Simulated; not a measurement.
# Ge4ONi6, a composed functional: a self-consistent calculation at fixed positions

Program: an electronic-structure code (development build), plane waves with its own PAW datasets. The cell is a known structure type with other elements put in, then strained and with its atoms displaced. It was generated, and needn't be a real material.

## Input

Lengths are in Å, energies in eV and positions fractional. Keys for the starting density, mixing and convergence are left out.

```yaml
crystal:
  lattice:
    - [5.018388, 0.041435, -0.080316]
    - [-2.47331, 4.277416, 0.048145]
    - [-0.128251, -2.85344, 6.352057]
  atoms:
    - { symbol: Ge, position: [0.328361, 0.649697, 0.999027] }
    - { symbol: Ge, position: [0.698123, 0.339473, 0.005863] }
    - { symbol: O, position: [0.996856, 0.989854, 0.991647] }
    - { symbol: Ni, position: [0.581894, 0.681582, 0.304223] }
    - { symbol: Ni, position: [0.61459, 0.216483, 0.319777] }
    - { symbol: Ni, position: [0.114791, 0.711247, 0.313856] }
    - { symbol: Ni, position: [0.40238, 0.293497, 0.703067] }
    - { symbol: Ni, position: [0.903682, 0.290445, 0.688389] }
    - { symbol: Ni, position: [0.394548, 0.788164, 0.686835] }
    - { symbol: Ge, position: [0.11492, 0.243787, 0.373522] }
    - { symbol: Ge, position: [0.859237, 0.733151, 0.620536] }
kpoints:
  mp_grid: { grid: [4, 5, 3], shift: [0.0, 0.5, 0.0] }
magnetization:
  spin_polarized: false
scf:
  occupations: { method: fermi_dirac }
  lower_state_search: "off"
hamiltonian:
  pseudopotentials: { kind: paw }
  xc:
    exchange: { pbe: { weight: 1.0, kappa: 0.919, mu: 0.1885 } }
    correlation: lyp
basis:
  ecutwfc: 420
```

## Result

- Free energy: -52660.6821 eV per cell, -4787.3347 eV per atom (its zero depends on the PAW datasets)
- Energy extrapolated to zero smearing: -52660.5979 eV per cell
- Valence electrons: 170
- k-points at the start of the run: 31
- Spin: not polarised

Electrons near each atom are the smooth valence density's integral over a sphere (radii in Å: Ge 1.40, O 0.95, Ni 1.38). The spheres may overlap, only waves up to 11 Å⁻¹ are summed, and the values aren't ionic charges.

| Atom | Electrons |
|---|---|
| Ge 1 | 13.12 |
| Ge 2 | 13.09 |
| O 3 | 5.42 |
| Ni 4 | 18.00 |
| Ni 5 | 18.02 |
| Ni 6 | 18.01 |
| Ni 7 | 17.97 |
| Ni 8 | 18.02 |
| Ni 9 | 17.98 |
| Ge 10 | 13.24 |
| Ge 11 | 13.26 |

Long-wave Fourier components of the smooth valence density, as its integral over the cell times exp(-iG·r), in electrons:

| h k l | d, Å | Re | Im |
|---|---|---|---|
| 0 0 1 | 6.355 | -24.1 | 0.19 |
| 1 0 0 | 4.230 | -13.7 | 0.09 |
| 1 -1 0 | 4.223 | -15.5 | 2.25 |
| 0 1 -1 | 4.189 | -14.8 | -2.01 |
| 1 0 -1 | 4.008 | -11.4 | -0.43 |
| 0 1 0 | 3.924 | -19.1 | -1.03 |
| 1 -1 1 | 3.877 | -11.7 | 1.84 |
| 1 -1 -1 | 3.242 | 0.24 | -0.03 |
| 0 1 -2 | 3.185 | -2.78 | 0.89 |
| 1 0 1 | 3.178 | -0.30 | -0.02 |
| 0 0 2 | 3.177 | -36.2 | 1.99 |
| 1 0 -2 | 2.909 | 9.41 | 3.54 |
| 0 1 1 | 2.858 | 7.68 | 1.24 |
| 1 -1 2 | 2.812 | 6.50 | -0.02 |

This state isn't known to be the ground state.
